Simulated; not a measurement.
# AuBi4, r2SCAN: a self-consistent calculation at fixed positions

Program: an electronic-structure code (development build), plane waves with its own PAW datasets. The cell is a crystal's, with a point defect. It was generated, and needn't be a real material.

## Input

Lengths are in Å, energies in eV and positions fractional. Keys for the starting density, mixing and convergence are left out.

```yaml
crystal:
  lattice:
    - [0.01869, -0.027296, 5.800761]
    - [3.77788, -3.781041, 2.930189]
    - [3.758671, 3.780522, -2.905959]
  atoms:
    - { symbol: Au, position: [0.730181, 0.032318, 0.987659] }
    - { symbol: Bi, position: [0.591407, 0.535944, 0.798876] }
    - { symbol: Bi, position: [0.172003, 0.163251, 0.51224] }
    - { symbol: Bi, position: [0.310123, 0.504151, 0.161718] }
    - { symbol: Bi, position: [0.818249, 0.829865, 0.453543] }
kpoints:
  mp_grid: { grid: [4, 4, 4], shift: [0.5, 0.5, 0.5] }
magnetization:
  spin_polarized: false
scf:
  occupations: { method: fermi_dirac }
  lower_state_search: "off"
hamiltonian:
  pseudopotentials: { kind: paw }
  xc: r2scan
basis:
  ecutwfc: 500
```

## Result

- Free energy: -62806.5844 eV per cell, -12561.3169 eV per atom (its zero depends on the PAW datasets)
- Energy extrapolated to zero smearing: -62806.5338 eV per cell
- Valence electrons: 79
- k-points at the start of the run: 32
- Spin: not polarised

Electrons near each atom are the smooth valence density's integral over a sphere (radii in Å: Au 1.40, Bi 1.40). The spheres may overlap, only waves up to 11 Å⁻¹ are summed, and the values aren't ionic charges.

| Atom | Electrons |
|---|---|
| Au 1 | 17.75 |
| Bi 2 | 12.68 |
| Bi 3 | 12.69 |
| Bi 4 | 12.68 |
| Bi 5 | 12.68 |

Long-wave Fourier components of the smooth valence density, as its integral over the cell times exp(-iG·r), in electrons:

| h k l | d, Å | Re | Im |
|---|---|---|---|
| 0 1 0 | 5.329 | 4.29 | -0.04 |
| 0 0 1 | 5.328 | 2.79 | -0.02 |
| 1 1 -1 | 4.617 | -0.53 | 13.9 |
| 1 1 0 | 4.611 | 1.02 | 16.8 |
| 1 0 -1 | 4.582 | -4.43 | 18.0 |
| 1 0 0 | 4.575 | -5.42 | 11.2 |
| 0 1 1 | 3.768 | -2.38 | -2.53 |
| 0 1 -1 | 3.767 | -5.26 | -1.22 |
| 1 2 -1 | 2.928 | 28.5 | 9.61 |
| 1 2 0 | 2.927 | -19.2 | 9.50 |
| 1 1 -2 | 2.921 | -15.7 | 12.7 |
| 1 1 1 | 2.916 | 24.8 | 17.7 |
| 1 0 -2 | 2.912 | 26.5 | 10.3 |
| 1 0 1 | 2.906 | -19.7 | 4.44 |

This state isn't known to be the ground state.
